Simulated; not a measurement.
# Rb2La2Ti2O8, PBEsol: a self-consistent calculation at fixed positions

Program: an electronic-structure code (development build), plane waves with its own PAW datasets. The cell is a known structure type with other elements put in, then strained and with its atoms displaced. It was generated, and needn't be a real material.

## Input

Lengths are in Å, energies in eV and positions fractional. Keys for the starting density, mixing and convergence are left out.

```yaml
crystal:
  lattice:
    - [3.690006, -0.065448, -0.010874]
    - [-0.065448, 3.752361, -0.003155]
    - [-0.038126, -0.011064, 13.4993]
  atoms:
    - { symbol: Rb, position: [0.22428, 0.263032, 0.593003] }
    - { symbol: Rb, position: [0.758453, 0.735136, 0.400636] }
    - { symbol: La, position: [0.270317, 0.224962, 0.894517] }
    - { symbol: La, position: [0.749975, 0.757455, 0.111021] }
    - { symbol: Ti, position: [0.738325, 0.760297, 0.742132] }
    - { symbol: Ti, position: [0.19314, 0.258837, 0.256554] }
    - { symbol: O, position: [0.770003, 0.245478, 0.77043] }
    - { symbol: O, position: [0.218327, 0.735702, 0.768643] }
    - { symbol: O, position: [0.257448, 0.767842, 0.221772] }
    - { symbol: O, position: [0.726341, 0.248515, 0.233798] }
    - { symbol: O, position: [0.22935, 0.260447, 0.382865] }
    - { symbol: O, position: [0.714292, 0.756885, 0.614713] }
    - { symbol: O, position: [0.252345, 0.242647, 0.073878] }
    - { symbol: O, position: [0.72832, 0.768792, 0.925534] }
kpoints:
  mp_grid: { grid: [5, 5, 2], shift: [0.0, 0.0, 0.0] }
magnetization:
  spin_polarized: false
scf:
  occupations: { method: fermi_dirac, width: 0.1265 }
  lower_state_search: "off"
hamiltonian:
  pseudopotentials: { kind: paw }
  xc: pbesol
basis:
  ecutwfc: 420
```

## Result

- Free energy: -28211.5933 eV per cell, -2015.1138 eV per atom (its zero depends on the PAW datasets)
- Energy extrapolated to zero smearing: -28211.5933 eV per cell
- Valence electrons: 112
- k-points at the start of the run: 26
- Spin: not polarised

Electrons near each atom are the smooth valence density's integral over a sphere (radii in Å: Rb 1.40, La 1.40, Ti 1.40, O 0.95). The spheres may overlap, only waves up to 11 Å⁻¹ are summed, and the values aren't ionic charges.

| Atom | Electrons |
|---|---|
| Rb 1 | 7.59 |
| Rb 2 | 7.60 |
| La 3 | 8.29 |
| La 4 | 8.32 |
| Ti 5 | 12.85 |
| Ti 6 | 12.94 |
| O 7 | 5.79 |
| O 8 | 5.81 |
| O 9 | 5.80 |
| O 10 | 5.84 |
| O 11 | 5.75 |
| O 12 | 5.74 |
| O 13 | 5.62 |
| O 14 | 5.62 |

Long-wave Fourier components of the smooth valence density, as its integral over the cell times exp(-iG·r), in electrons:

| h k l | d, Å | Re | Im |
|---|---|---|---|
| 0 0 1 | 13.499 | 5.77 | -0.54 |
| 0 0 2 | 6.750 | -26.0 | -0.43 |
| 0 0 3 | 4.500 | -0.66 | 0.41 |
| 0 1 0 | 3.751 | 1.33 | -0.02 |
| 1 0 0 | 3.688 | 2.15 | 0.47 |
| 0 1 -1 | 3.615 | 17.6 | -0.82 |
| 0 1 1 | 3.612 | -12.6 | 1.24 |
| 1 0 -1 | 3.563 | 12.7 | 1.99 |
| 1 0 1 | 3.553 | -16.2 | -2.91 |
| 0 0 4 | 3.375 | 3.60 | 0.45 |
| 0 1 -2 | 3.281 | -4.40 | -0.17 |
| 0 1 2 | 3.276 | 4.52 | -0.45 |
| 1 0 -2 | 3.244 | -5.66 | -2.19 |
| 1 0 2 | 3.229 | -0.38 | -0.14 |

This state isn't known to be the ground state.
